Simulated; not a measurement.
# RbN2Br2, r2SCAN: a self-consistent calculation at fixed positions

Program: an electronic-structure code (development build), plane waves with its own PAW datasets. The cell is a known structure type with other elements put in, at an estimated volume. It was generated, and needn't be a real material.

## Input

Lengths are in Å, energies in eV and positions fractional. Keys for the starting density, mixing and convergence are left out.

```yaml
crystal:
  lattice:
    - [-4.330176, 0.0, 0.0]
    - [0.0, -4.482204, 4.482204]
    - [0.0, 4.482204, 4.482204]
  atoms:
    - { symbol: Rb, position: [0.0, 0.0, 0.0] }
    - { symbol: "N", position: [0.0, 0.75, 0.25] }
    - { symbol: "N", position: [0.0, 0.25, 0.75] }
    - { symbol: Br, position: [0.5, 0.233, 0.233] }
    - { symbol: Br, position: [0.5, 0.767, 0.767] }
kpoints:
  mp_grid: { grid: [4, 3, 3], shift: [0.0, 0.0, 0.0] }
magnetization:
  spin_polarized: false
scf:
  occupations: { method: gaussian, width: 0.0109 }
  lower_state_search: "off"
hamiltonian:
  pseudopotentials: { kind: paw }
  xc: r2scan
basis:
  ecutwfc: 500
```

## Result

- Free energy: -9618.7665 eV per cell, -1923.7533 eV per atom (its zero depends on the PAW datasets)
- Energy extrapolated to zero smearing: -9618.7655 eV per cell
- Valence electrons: 33
- k-points at the start of the run: 12
- Spin: not polarised

Electrons near each atom are the smooth valence density's integral over a sphere (radii in Å: Rb 1.40, N 1.02, Br 1.40). The spheres may overlap, only waves up to 11 Å⁻¹ are summed, and the values aren't ionic charges.

| Atom | Electrons |
|---|---|
| Rb 1 | 7.69 |
| N 2 | 4.10 |
| N 3 | 4.10 |
| Br 4 | 5.89 |
| Br 5 | 5.89 |

Long-wave Fourier components of the smooth valence density, as its integral over the cell times exp(-iG·r), in electrons:

| h k l | d, Å | Re | Im |
|---|---|---|---|
| 0 0 1 | 6.339 | 8.41 | 0.00 |
| 0 1 0 | 6.339 | 8.41 | 0.00 |
| 0 1 1 | 4.482 | 5.01 | 0.00 |
| 0 1 -1 | 4.482 | 7.39 | 0.00 |
| 1 0 0 | 4.330 | 4.75 | 0.00 |
| 1 0 1 | 3.575 | 4.23 | 0.00 |
| 1 0 -1 | 3.575 | 4.23 | 0.00 |
| 1 1 0 | 3.575 | 4.23 | 0.00 |
| 1 -1 0 | 3.575 | 4.23 | 0.00 |
| 0 0 2 | 3.169 | -8.22 | 0.00 |
| 0 2 0 | 3.169 | -8.22 | 0.00 |
| 1 1 1 | 3.114 | 16.7 | 0.00 |
| 1 1 -1 | 3.114 | -8.16 | 0.00 |
| 1 -1 1 | 3.114 | -8.16 | 0.00 |

This state isn't known to be the ground state.
